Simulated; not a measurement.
# S8Au4Cu4, PBE: a self-consistent calculation at fixed positions

Program: an electronic-structure code (development build), plane waves with its own PAW datasets. The cell is a known structure type with other elements put in, then strained and with its atoms displaced. It was generated, and needn't be a real material.

## Input

Lengths are in Å, energies in eV and positions fractional. Keys for the starting density, mixing and convergence are left out.

```yaml
crystal:
  lattice:
    - [6.194835, 0.003176, 0.000916]
    - [0.003478, 6.782074, 0.000106]
    - [-0.927494, -0.000376, 6.432721]
  atoms:
    - { symbol: S, position: [0.063198, 0.245805, 0.499267] }
    - { symbol: S, position: [0.90862, 0.707596, 0.959485] }
    - { symbol: S, position: [0.930789, 0.793203, 0.498111] }
    - { symbol: S, position: [0.073935, 0.274948, 0.9806] }
    - { symbol: Au, position: [0.797386, 0.029954, 0.207831] }
    - { symbol: Au, position: [0.194164, 0.55744, 0.320181] }
    - { symbol: Au, position: [0.194096, 0.933505, 0.802975] }
    - { symbol: Au, position: [0.813074, 0.471093, 0.675145] }
    - { symbol: Cu, position: [0.427379, 0.165139, 0.457073] }
    - { symbol: Cu, position: [0.580265, 0.651842, 0.035582] }
    - { symbol: Cu, position: [0.594759, 0.825593, 0.559131] }
    - { symbol: Cu, position: [0.409136, 0.35187, 0.915352] }
    - { symbol: S, position: [0.408548, 0.626556, 0.725658] }
    - { symbol: S, position: [0.608541, 0.097441, 0.795624] }
    - { symbol: S, position: [0.597262, 0.358755, 0.26836] }
    - { symbol: S, position: [0.386526, 0.897758, 0.214427] }
kpoints:
  mp_grid: { grid: [3, 3, 3], shift: [0.0, 0.5, 0.0] }
magnetization:
  spin_polarized: false
scf:
  occupations: { method: fermi_dirac }
  lower_state_search: "off"
hamiltonian:
  pseudopotentials: { kind: paw }
  xc: pbe
basis:
  ecutwfc: 420
```

## Result

- Free energy: -86309.7504 eV per cell, -5394.3594 eV per atom (its zero depends on the PAW datasets)
- Energy extrapolated to zero smearing: -86309.5340 eV per cell
- Valence electrons: 200
- k-points at the start of the run: 14
- Spin: not polarised

Electrons near each atom are the smooth valence density's integral over a sphere (radii in Å: S 1.32, Au 1.40, Cu 1.40). The spheres may overlap, only waves up to 11 Å⁻¹ are summed, and the values aren't ionic charges.

| Atom | Electrons |
|---|---|
| S 1 | 5.18 |
| S 2 | 5.30 |
| S 3 | 5.35 |
| S 4 | 5.14 |
| Au 5 | 17.73 |
| Au 6 | 17.65 |
| Au 7 | 17.74 |
| Au 8 | 17.79 |
| Cu 9 | 18.79 |
| Cu 10 | 18.90 |
| Cu 11 | 18.94 |
| Cu 12 | 18.88 |
| S 13 | 5.58 |
| S 14 | 5.29 |
| S 15 | 5.36 |
| S 16 | 5.28 |

Long-wave Fourier components of the smooth valence density, as its integral over the cell times exp(-iG·r), in electrons:

| h k l | d, Å | Re | Im |
|---|---|---|---|
| 0 1 0 | 6.782 | -3.30 | 6.90 |
| 0 0 1 | 6.433 | -4.94 | 7.86 |
| 1 0 0 | 6.132 | -36.0 | 1.77 |
| 1 0 -1 | 4.793 | -4.51 | 0.34 |
| 0 1 1 | 4.667 | -15.1 | -3.02 |
| 0 1 -1 | 4.667 | -9.90 | 6.50 |
| 1 1 0 | 4.551 | -12.7 | 3.91 |
| 1 -1 0 | 4.546 | 13.6 | 0.60 |
| 1 0 1 | 4.152 | 0.05 | -4.84 |
| 1 1 -1 | 3.916 | -4.04 | -1.11 |
| 1 -1 -1 | 3.913 | -3.78 | -3.65 |
| 1 1 1 | 3.543 | 62.6 | -5.54 |
| 1 -1 1 | 3.540 | 61.4 | 7.02 |
| 0 2 0 | 3.391 | 6.54 | 0.94 |

This state isn't known to be the ground state.
